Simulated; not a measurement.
# Fe2YSiIn, PBE: a self-consistent calculation at fixed positions

Program: an electronic-structure code (development build), plane waves with its own PAW datasets. The cell is a crystal's, with a point defect. It was generated, and needn't be a real material.

## Input

Lengths are in Å, energies in eV and positions fractional. Keys for the starting density, mixing and convergence are left out.

```yaml
crystal:
  lattice:
    - [0.006263, 3.981658, -0.004002]
    - [3.970551, 0.006263, -0.052094]
    - [2.058593, 1.999353, -5.401367]
  atoms:
    - { symbol: Fe, position: [0.756493, 0.248859, 0.488496] }
    - { symbol: Fe, position: [0.251736, 0.738351, 0.527293] }
    - { symbol: "Y", position: [0.004327, 0.022501, 0.9816] }
    - { symbol: Si, position: [0.379653, 0.382885, 0.252116] }
    - { symbol: In, position: [0.626503, 0.63201, 0.742941] }
kpoints:
  mp_grid: { grid: [5, 5, 4], shift: [0.5, 0.0, 0.0] }
magnetization:
  spin_polarized: false
scf:
  occupations: { method: fermi_dirac }
  lower_state_search: "off"
hamiltonian:
  pseudopotentials: { kind: paw }
  xc: pbe
basis:
  ecutwfc: 420
```

## Result

- Free energy: -19042.8574 eV per cell, -3808.5715 eV per atom (its zero depends on the PAW datasets)
- Energy extrapolated to zero smearing: -19042.7380 eV per cell
- Valence electrons: 60
- k-points at the start of the run: 51
- Spin: not polarised

Electrons near each atom are the smooth valence density's integral over a sphere (radii in Å: Fe 1.40, Y 1.40, Si 1.40, In 1.40). The spheres may overlap, only waves up to 11 Å⁻¹ are summed, and the values aren't ionic charges.

| Atom | Electrons |
|---|---|
| Fe 1 | 15.94 |
| Fe 2 | 16.01 |
| Y 3 | 8.86 |
| Si 4 | 3.54 |
| In 5 | 12.21 |

Long-wave Fourier components of the smooth valence density, as its integral over the cell times exp(-iG·r), in electrons:

| h k l | d, Å | Re | Im |
|---|---|---|---|
| 0 0 1 | 5.372 | -20.6 | 10.4 |
| 0 1 1 | 3.756 | -3.28 | -5.16 |
| 1 0 1 | 3.736 | 1.96 | -4.86 |
| 1 0 0 | 3.731 | -0.62 | 4.98 |
| 0 1 0 | 3.692 | -1.75 | 4.43 |
| 1 1 1 | 2.816 | -9.16 | 0.37 |
| 1 -1 0 | 2.807 | -9.21 | 2.27 |
| 0 1 2 | 2.694 | 14.7 | -3.99 |
| 0 0 2 | 2.686 | 17.4 | -1.59 |
| 1 0 2 | 2.665 | 5.25 | -2.39 |
| 1 0 -1 | 2.660 | 7.03 | 3.30 |
| 0 1 -1 | 2.625 | 13.0 | 2.96 |
| 1 1 2 | 2.514 | 23.8 | 4.34 |
| 1 -1 -1 | 2.505 | 24.3 | -6.11 |

This state isn't known to be the ground state.
